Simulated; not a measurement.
# CoO3Pt2, LDA: a self-consistent calculation at fixed positions

Program: an electronic-structure code (development build), plane waves with its own PAW datasets. The cell is a known structure type with other elements put in, at an estimated volume. It was generated, and needn't be a real material.

## Input

Lengths are in Å, energies in eV and positions fractional. Keys for the starting density, mixing and convergence are left out.

```yaml
crystal:
  lattice:
    - [2.22854, 2.101436, 0.0]
    - [2.22854, -2.101436, 0.0]
    - [1.415682, 0.0, -9.897567]
  atoms:
    - { symbol: Co, position: [0.702, 0.702, 0.495] }
    - { symbol: O, position: [0.183, 0.183, 0.503] }
    - { symbol: O, position: [0.837, 0.837, 0.323] }
    - { symbol: Pt, position: [0.312, 0.312, 0.273] }
    - { symbol: Pt, position: [0.182, 0.182, 0.719] }
    - { symbol: O, position: [0.718, 0.718, 0.662] }
kpoints:
  mp_grid: { grid: [6, 6, 2], shift: [0.0, 0.0, 0.5] }
magnetization:
  spin_polarized: false
scf:
  occupations: { method: fermi_dirac }
  lower_state_search: "off"
hamiltonian:
  pseudopotentials: { kind: paw }
  xc: lda
basis:
  ecutwfc: 420
```

## Result

- Free energy: -31207.8495 eV per cell, -5201.3083 eV per atom (its zero depends on the PAW datasets)
- Energy extrapolated to zero smearing: -31207.7444 eV per cell
- Valence electrons: 71
- k-points at the start of the run: 21
- Spin: not polarised

Electrons near each atom are the smooth valence density's integral over a sphere (radii in Å: Co 1.39, O 0.95, Pt 1.40). The spheres may overlap, only waves up to 11 Å⁻¹ are summed, and the values aren't ionic charges.

| Atom | Electrons |
|---|---|
| Co 1 | 18.06 |
| O 2 | 5.56 |
| O 3 | 5.68 |
| Pt 4 | 16.88 |
| Pt 5 | 16.86 |
| O 6 | 5.70 |

Long-wave Fourier components of the smooth valence density, as its integral over the cell times exp(-iG·r), in electrons:

| h k l | d, Å | Re | Im |
|---|---|---|---|
| 0 0 1 | 9.898 | -33.6 | -0.82 |
| 0 0 2 | 4.949 | -13.0 | -1.20 |
| 0 0 3 | 3.299 | 2.77 | 1.13 |
| 0 1 0 | 3.043 | -0.17 | -4.03 |
| 1 0 0 | 3.043 | -0.17 | -4.03 |
| 0 1 1 | 2.992 | 1.01 | -2.65 |
| 1 0 1 | 2.992 | 1.01 | -2.65 |
| 0 1 -1 | 2.832 | 1.25 | -13.8 |
| 1 0 -1 | 2.832 | 1.25 | -13.8 |
| 0 1 2 | 2.713 | -3.85 | 20.2 |
| 1 0 2 | 2.713 | -3.85 | 20.2 |
| 0 1 -2 | 2.486 | -2.01 | 19.5 |
| 1 0 -2 | 2.486 | -2.01 | 19.5 |
| 0 0 4 | 2.474 | 25.3 | 1.91 |

This state isn't known to be the ground state.
